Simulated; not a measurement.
# Tl2Sn2, a composed functional: a self-consistent calculation at fixed positions

Program: an electronic-structure code (development build), plane waves with its own PAW datasets. The cell matches entry 1539744 of the Crystallography Open Database, at 0.990 times its volume per atom.

## Input

Lengths are in Å, energies in eV and positions fractional. Keys for the starting density, mixing and convergence are left out.

```yaml
crystal:
  lattice:
    - [5.095051, 0.0, 0.0]
    - [0.0, 5.095051, 0.0]
    - [0.0, 0.0, 4.360494]
  atoms:
    - { symbol: Tl, position: [0.5, 0.5, 0.0] }
    - { symbol: Sn, position: [0.0, 0.5, 0.5] }
    - { symbol: Sn, position: [0.5, 0.0, 0.5] }
    - { symbol: Tl, position: [0.0, 0.0, 0.0] }
kpoints:
  mp_grid: { grid: [4, 4, 4], shift: [0.0, 0.0, 0.5] }
magnetization:
  spin_polarized: false
scf:
  occupations: { method: fermi_dirac }
  lower_state_search: "off"
hamiltonian:
  pseudopotentials: { kind: paw }
  xc: { exchange: r2scan, correlation: pbe }
basis:
  ecutwfc: 500
```

## Result

- Free energy: -34989.3437 eV per cell, -8747.3359 eV per atom (its zero depends on the PAW datasets)
- Energy extrapolated to zero smearing: -34989.3160 eV per cell
- Valence electrons: 54
- k-points at the start of the run: 12
- Spin: not polarised

Electrons near each atom are the smooth valence density's integral over a sphere (radii in Å: Tl 1.40, Sn 1.40). The spheres may overlap, only waves up to 11 Å⁻¹ are summed, and the values aren't ionic charges.

| Atom | Electrons |
|---|---|
| Tl 1 | 11.26 |
| Sn 2 | 12.07 |
| Sn 3 | 12.07 |
| Tl 4 | 11.26 |

Long-wave Fourier components of the smooth valence density, as its integral over the cell times exp(-iG·r), in electrons:

| h k l | d, Å | Re | Im |
|---|---|---|---|
| 0 0 1 | 4.361 | -2.18 | 0.00 |
| 1 1 0 | 3.603 | -2.23 | 0.00 |
| 1 -1 0 | 3.603 | -2.23 | 0.00 |
| 1 1 1 | 2.777 | 27.8 | 0.00 |
| 1 1 -1 | 2.777 | 27.8 | 0.00 |
| 1 -1 1 | 2.777 | 27.8 | 0.00 |
| 1 -1 -1 | 2.777 | 27.8 | 0.00 |
| 0 2 0 | 2.547 | 25.2 | 0.00 |
| 2 0 0 | 2.547 | 25.2 | 0.00 |
| 0 2 1 | 2.200 | -2.67 | 0.00 |
| 0 2 -1 | 2.200 | -2.67 | 0.00 |
| 2 0 1 | 2.200 | -2.67 | 0.00 |
| 2 0 -1 | 2.200 | -2.67 | 0.00 |
| 0 0 2 | 2.180 | 20.6 | 0.00 |

This state isn't known to be the ground state.
